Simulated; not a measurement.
# Pd8Bi8, a composed functional: a self-consistent calculation at fixed positions

Program: an electronic-structure code (development build), plane waves with its own PAW datasets. The cell is a crystal's, with a point defect. It was generated, and needn't be a real material.

## Input

Lengths are in Å, energies in eV and positions fractional. Keys for the starting density, mixing and convergence are left out.

```yaml
crystal:
  lattice:
    - [4.242915, 3.509801, 0.004622]
    - [4.243116, -3.510043, -0.002353]
    - [-0.002778, -0.010324, -10.433547]
  atoms:
    - { symbol: Pd, position: [0.112535, 0.92939, 0.699544] }
    - { symbol: Bi, position: [0.870746, 0.038832, 0.260849] }
    - { symbol: Pd, position: [0.63855, 0.353677, 0.742429] }
    - { symbol: Pd, position: [0.384875, 0.620811, 0.207845] }
    - { symbol: Pd, position: [0.355153, 0.185251, 0.556187] }
    - { symbol: Pd, position: [0.619216, 0.820401, 0.060864] }
    - { symbol: Pd, position: [0.863403, 0.590143, 0.543587] }
    - { symbol: Pd, position: [0.10099, 0.414621, 0.041903] }
    - { symbol: Bi, position: [0.132942, 0.906729, 0.965861] }
    - { symbol: Pd, position: [0.94271, 0.151184, 0.490197] }
    - { symbol: Bi, position: [0.641139, 0.309097, 0.006401] }
    - { symbol: Bi, position: [0.383609, 0.725298, 0.495678] }
    - { symbol: Bi, position: [0.397644, 0.128345, 0.283012] }
    - { symbol: Bi, position: [0.616308, 0.807246, 0.774625] }
    - { symbol: Bi, position: [0.839778, 0.628287, 0.296477] }
    - { symbol: Bi, position: [0.150771, 0.345919, 0.772217] }
kpoints:
  mp_grid: { grid: [4, 4, 2], shift: [0.0, 0.0, 0.0] }
magnetization:
  spin_polarized: false
scf:
  occupations: { method: gaussian, width: 0.2751 }
  lower_state_search: "off"
hamiltonian:
  pseudopotentials: { kind: paw }
  xc: { exchange: r2scan, correlation: pbesol }
basis:
  ecutwfc: 500
```

## Result

- Free energy: -155352.4952 eV per cell, -9709.5309 eV per atom (its zero depends on the PAW datasets)
- Energy extrapolated to zero smearing: -155352.3794 eV per cell
- Valence electrons: 264
- k-points at the start of the run: 20
- Spin: not polarised

Electrons near each atom are the smooth valence density's integral over a sphere (radii in Å: Pd 1.40, Bi 1.40). The spheres may overlap, only waves up to 11 Å⁻¹ are summed, and the values aren't ionic charges.

| Atom | Electrons |
|---|---|
| Pd 1 | 17.66 |
| Bi 2 | 13.51 |
| Pd 3 | 17.54 |
| Pd 4 | 17.58 |
| Pd 5 | 17.64 |
| Pd 6 | 17.59 |
| Pd 7 | 17.54 |
| Pd 8 | 17.41 |
| Bi 9 | 12.93 |
| Pd 10 | 17.62 |
| Bi 11 | 12.96 |
| Bi 12 | 12.99 |
| Bi 13 | 13.08 |
| Bi 14 | 12.95 |
| Bi 15 | 13.32 |
| Bi 16 | 13.08 |

Long-wave Fourier components of the smooth valence density, as its integral over the cell times exp(-iG·r), in electrons:

| h k l | d, Å | Re | Im |
|---|---|---|---|
| 0 0 1 | 10.434 | -9.15 | 4.28 |
| 0 1 0 | 5.409 | 1.42 | -1.83 |
| 1 0 0 | 5.409 | 1.22 | 0.13 |
| 0 0 2 | 5.217 | 3.12 | -28.8 |
| 1 0 -1 | 4.806 | -16.8 | -5.54 |
| 0 1 1 | 4.804 | 6.32 | 10.3 |
| 0 1 -1 | 4.800 | -24.0 | 6.06 |
| 1 0 1 | 4.798 | -6.26 | 8.99 |
| 1 1 0 | 4.243 | -4.08 | -21.9 |
| 1 1 -1 | 3.931 | -10.3 | 5.85 |
| 1 1 1 | 3.930 | 10.5 | 18.0 |
| 1 0 -2 | 3.758 | 23.1 | -9.44 |
| 0 1 2 | 3.757 | 2.06 | 1.09 |
| 0 1 -2 | 3.753 | -6.84 | -13.1 |

This state isn't known to be the ground state.
